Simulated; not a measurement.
# F6YCs2Na, r2SCAN: a self-consistent calculation at fixed positions

Program: an electronic-structure code (development build), plane waves with its own PAW datasets. The cell is a known structure type with other elements put in, at an estimated volume, with no exact symmetry. It was generated, and needn't be a real material.

## Input

Lengths are in Å, energies in eV and positions fractional. Keys for the starting density, mixing and convergence are left out.

```yaml
crystal:
  lattice:
    - [-0.01658586, 4.41019649, 4.62141905]
    - [4.32443871, 0.02197388, 4.58285832]
    - [4.34557199, 4.39277002, 0.00084061]
  atoms:
    - { symbol: F, position: [0.769872, 0.267414, 0.247864] }
    - { symbol: F, position: [0.255464, 0.783619, 0.199713] }
    - { symbol: F, position: [0.245583, 0.735673, 0.755539] }
    - { symbol: F, position: [0.744345, 0.254684, 0.752047] }
    - { symbol: F, position: [0.277448, 0.267473, 0.7323] }
    - { symbol: F, position: [0.752145, 0.728494, 0.294169] }
    - { symbol: "Y", position: [0.005244, 0.004254, 0.998932] }
    - { symbol: Cs, position: [0.217876, 0.241651, 0.272316] }
    - { symbol: Cs, position: [0.760471, 0.745731, 0.761511] }
    - { symbol: Na, position: [0.521418, 0.464403, 0.494526] }
kpoints:
  mp_grid: { grid: [4, 4, 4], shift: [0.5, 0.0, 0.5] }
magnetization:
  spin_polarized: false
scf:
  occupations: { method: fermi_dirac, width: 0.1177 }
  lower_state_search: "off"
hamiltonian:
  pseudopotentials: { kind: paw }
  xc: r2scan
basis:
  ecutwfc: 500
```

## Result

- Free energy: -21596.0159 eV per cell, -2159.6016 eV per atom (its zero depends on the PAW datasets)
- Energy extrapolated to zero smearing: -21596.0159 eV per cell
- Valence electrons: 80
- k-points at the start of the run: 32
- Spin: not polarised

Electrons near each atom are the smooth valence density's integral over a sphere (radii in Å: F 0.96, Y 1.40, Cs 1.40, Na 1.40). The spheres may overlap, only waves up to 11 Å⁻¹ are summed, and the values aren't ionic charges.

| Atom | Electrons |
|---|---|
| F 1 | 6.77 |
| F 2 | 6.78 |
| F 3 | 6.73 |
| F 4 | 6.75 |
| F 5 | 6.73 |
| F 6 | 6.71 |
| Y 7 | 8.98 |
| Cs 8 | 6.71 |
| Cs 9 | 6.71 |
| Na 10 | 8.84 |

Long-wave Fourier components of the smooth valence density, as the integral over the cell of the density times exp(-iG·r), in electrons:

| h k l | d, Å | Re | Im |
|---|---|---|---|
| 1 0 0 | 5.155 | 1.18 | 0.96 |
| 1 1 1 | 5.130 | -2.84 | -1.14 |
| 0 0 1 | 5.129 | -0.46 | 0.42 |
| 0 1 0 | 5.097 | -1.39 | -2.11 |
| 1 1 0 | 4.601 | 17.2 | -2.16 |
| 1 0 1 | 4.390 | 17.2 | -5.49 |
| 0 1 1 | 4.343 | 16.9 | 2.21 |
| 2 1 1 | 3.191 | 7.48 | 1.10 |
| 1 0 -1 | 3.172 | 7.42 | -1.38 |
| 0 1 -1 | 3.163 | 8.67 | 4.01 |
| 1 2 1 | 3.145 | 7.50 | 3.72 |
| 1 1 2 | 3.089 | 7.08 | -3.71 |
| 1 -1 0 | 3.086 | 6.77 | -4.36 |
| 2 1 0 | 2.760 | 0.88 | -0.94 |

This state isn't known to be the ground state.
